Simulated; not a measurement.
# AuMn, PBE: a self-consistent calculation at fixed positions

Program: an electronic-structure code (development build), plane waves with its own PAW datasets. The cell is a known structure type with other elements put in, at an estimated volume. It was generated, and needn't be a real material.

## Input

Lengths are in Å, energies in eV and positions fractional. Keys for the starting density, mixing and convergence are left out.

```yaml
crystal:
  lattice:
    - [3.2222, 0.0, 0.0]
    - [0.0, 3.2222, 0.0]
    - [0.0, 0.0, 3.2222]
  atoms:
    - { symbol: Au, position: [0.0, 0.0, 0.0] }
    - { symbol: Mn, position: [0.5, 0.5, 0.5] }
kpoints:
  mp_grid: { grid: [6, 6, 6], shift: [0.5, 0.5, 0.5] }
magnetization:
  spin_polarized: false
scf:
  occupations: { method: fermi_dirac }
  lower_state_search: "off"
hamiltonian:
  pseudopotentials: { kind: paw }
  xc: pbe
basis:
  ecutwfc: 420
```

## Result

- Free energy: -17046.6126 eV per cell, -8523.3063 eV per atom (its zero depends on the PAW datasets)
- Energy extrapolated to zero smearing: -17046.5330 eV per cell
- Valence electrons: 34
- k-points at the start of the run: 10
- Spin: not polarised

Electrons near each atom are the smooth valence density's integral over a sphere (radii in Å: Au 1.40, Mn 1.40). The spheres may overlap, only waves up to 11 Å⁻¹ are summed, and the values aren't ionic charges.

| Atom | Electrons |
|---|---|
| Au 1 | 17.85 |
| Mn 2 | 14.17 |

Long-wave Fourier components of the smooth valence density, as its integral over the cell times exp(-iG·r), in electrons:

| h k l | d, Å | Re | Im |
|---|---|---|---|
| 0 0 1 | 3.222 | 1.61 | 0.00 |
| 0 1 0 | 3.222 | 1.61 | 0.00 |
| 1 0 0 | 3.222 | 1.61 | 0.00 |
| 0 1 1 | 2.278 | 17.0 | 0.00 |
| 0 1 -1 | 2.278 | 17.0 | 0.00 |
| 1 0 1 | 2.278 | 17.0 | 0.00 |
| 1 0 -1 | 2.278 | 17.0 | 0.00 |
| 1 1 0 | 2.278 | 17.0 | 0.00 |
| 1 -1 0 | 2.278 | 17.0 | 0.00 |
| 1 1 1 | 1.860 | -0.78 | 0.00 |
| 1 1 -1 | 1.860 | -0.78 | 0.00 |
| 1 -1 1 | 1.860 | -0.78 | 0.00 |
| 1 -1 -1 | 1.860 | -0.78 | 0.00 |
| 0 0 2 | 1.611 | 10.4 | 0.00 |

This state isn't known to be the ground state.
